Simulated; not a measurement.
# BaMnO3, PBE0: a self-consistent calculation at fixed positions

Program: an electronic-structure code (development build), plane waves with its own PAW datasets. The cell is a known structure type with other elements put in, at an estimated volume. It was generated, and needn't be a real material.

## Input

Lengths are in Å, energies in eV and positions fractional. Keys for the starting density, mixing and convergence are left out.

```yaml
crystal:
  lattice:
    - [4.01075439, 0.0, 0.0]
    - [0.0114087, 4.01073425, 0.0]
    - [0.0114087, 0.01137849, 4.01072418]
  atoms:
    - { symbol: Ba, position: [0.0, 0.0, 0.0], spin: 0.0 }
    - { symbol: Mn, position: [0.4845, 0.4845, 0.4845], spin: 4.5 }
    - { symbol: O, position: [0.5086, 0.5086, 0.0175], spin: 0.0 }
    - { symbol: O, position: [0.0175, 0.5086, 0.5086], spin: 0.0 }
    - { symbol: O, position: [0.5086, 0.0175, 0.5086], spin: 0.0 }
kpoints:
  mp_grid: { grid: [5, 5, 5], shift: [0, 0, 0] }
magnetization:
  spin_polarized: true
scf:
  occupations: { method: fermi_dirac }
hamiltonian:
  pseudopotentials: { kind: paw }
  xc: pbe0
basis:
  ecutwfc: 420
```

## Result

- Free energy: -11556.4231 eV per cell, -2311.2846 eV per atom (its zero depends on the PAW datasets)
- Energy extrapolated to zero smearing: -11556.4231 eV per cell
- Valence electrons: 43
- k-points at the start of the run: 19
- Spin: collinear
- Total spin moment of the cell: about 3.0 μB

Electrons near each atom are the smooth valence density's integral over a sphere (radii in Å: Ba 1.40, Mn 1.40, O 0.95). The spheres may overlap, only waves up to 11 Å⁻¹ are summed, and the values aren't ionic charges. The spin moments are the program's own, from other spheres that don't overlap.

| Atom | Electrons | Spin moment, μB |
|---|---|---|
| Ba 1 | 7.41 | 0.01 |
| Mn 2 | 15.02 | 2.77 |
| O 3 | 5.68 | -0.05 |
| O 4 | 5.68 | -0.05 |
| O 5 | 5.68 | -0.05 |

Long-wave Fourier components of the smooth valence density, as the integral over the cell of the density times exp(-iG·r), in electrons:

| h k l | d, Å | Re | Im |
|---|---|---|---|
| 1 0 0 | 4.011 | -11.5 | -1.17 |
| 0 0 1 | 4.011 | -11.5 | -1.17 |
| 0 1 0 | 4.011 | -11.5 | -1.17 |
| 0 1 1 | 2.840 | 8.39 | 2.91 |
| 1 0 1 | 2.840 | 8.39 | 2.91 |
| 1 1 0 | 2.840 | 8.39 | 2.91 |
| 1 0 -1 | 2.832 | 8.46 | 0.00 |
| 1 -1 0 | 2.832 | 8.46 | 0.00 |
| 0 1 -1 | 2.832 | 8.46 | 0.00 |
| 1 1 1 | 2.322 | 4.32 | -4.90 |
| 1 1 -1 | 2.313 | 4.20 | -1.65 |
| 1 -1 1 | 2.313 | 4.20 | -1.65 |
| 1 -1 -1 | 2.313 | 4.20 | 1.65 |
| 2 0 0 | 2.005 | 17.2 | 0.11 |

This state isn't known to be the ground state.
